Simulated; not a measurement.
# F2Si4Eu2S2Li2, a composed functional: a self-consistent calculation at fixed positions

Program: an electronic-structure code (development build), plane waves with its own PAW datasets. The cell is a stack of two films. It was generated, and needn't be a real material.

## Input

Lengths are in Å, energies in eV and positions fractional. Keys for the starting density, mixing and convergence are left out.

```yaml
crystal:
  lattice:
    - [4.389914, 0.020794, -0.047027]
    - [2.176948, -3.801365, 0.0014]
    - [-0.177185, -0.108387, 16.764918]
  atoms:
    - { symbol: F, position: [0.720451, 0.281246, 0.427215] }
    - { symbol: F, position: [0.980536, 0.657448, 0.175175] }
    - { symbol: Si, position: [0.695545, 0.30376, 0.181493] }
    - { symbol: Si, position: [0.020665, 0.574312, 0.427391] }
    - { symbol: Eu, position: [0.383841, 0.97611, 0.30694] }
    - { symbol: Eu, position: [0.386428, 0.934501, 0.06601] }
    - { symbol: S, position: [0.05882, 0.485537, 0.646254] }
    - { symbol: S, position: [0.381611, 0.850197, 0.882598] }
    - { symbol: Li, position: [0.428347, 0.746849, 0.505345] }
    - { symbol: Li, position: [0.696862, 0.172095, 0.765686] }
    - { symbol: Si, position: [0.401477, 0.818472, 0.691518] }
    - { symbol: Si, position: [0.703901, 0.248711, 0.952572] }
kpoints:
  mp_grid: { grid: [5, 5, 1], shift: [0.0, 0.0, 0.5] }
magnetization:
  spin_polarized: false
scf:
  occupations: { method: cold, width: 0.2094 }
  lower_state_search: "off"
hamiltonian:
  pseudopotentials: { kind: paw }
  xc: { exchange: { b88: 0.35, rpbe: 0.65 }, correlation: pbesol }
basis:
  ecutwfc: 420
```

## Result

- Free energy: -23991.7172 eV per cell, -1999.3098 eV per atom (its zero depends on the PAW datasets)
- Energy extrapolated to zero smearing: -23991.6807 eV per cell
- Valence electrons: 82
- k-points at the start of the run: 13
- Spin: not polarised

Electrons near each atom are the smooth valence density's integral over a sphere (radii in Å: F 0.96, Si 1.40, Eu 1.40, S 1.32, Li 1.40). The spheres may overlap, only waves up to 11 Å⁻¹ are summed, and the values aren't ionic charges.

| Atom | Electrons |
|---|---|
| F 1 | 6.62 |
| F 2 | 6.60 |
| Si 3 | 2.94 |
| Si 4 | 2.91 |
| Eu 5 | 14.66 |
| Eu 6 | 14.70 |
| S 7 | 5.11 |
| S 8 | 5.09 |
| Li 9 | 2.50 |
| Li 10 | 2.38 |
| Si 11 | 2.86 |
| Si 12 | 2.87 |

Long-wave Fourier components of the smooth valence density, as its integral over the cell times exp(-iG·r), in electrons:

| h k l | d, Å | Re | Im |
|---|---|---|---|
| 0 0 1 | 16.761 | 4.88 | -20.4 |
| 0 0 2 | 8.380 | -1.75 | -1.08 |
| 0 0 3 | 5.587 | 8.23 | -9.37 |
| 0 0 4 | 4.190 | -5.84 | -2.86 |
| 1 0 0 | 3.819 | -15.0 | -9.14 |
| 0 1 0 | 3.811 | 15.3 | 7.15 |
| 1 1 0 | 3.788 | -8.68 | -17.6 |
| 1 0 -1 | 3.744 | -1.05 | -11.4 |
| 0 1 1 | 3.727 | 13.0 | -2.24 |
| 0 1 -1 | 3.706 | 6.68 | 17.4 |
| 1 1 -1 | 3.705 | 2.24 | -13.6 |
| 1 0 1 | 3.704 | -9.33 | -1.20 |
| 1 1 1 | 3.686 | -10.2 | 2.87 |
| 1 0 -2 | 3.508 | -0.05 | 10.0 |

This state isn't known to be the ground state.
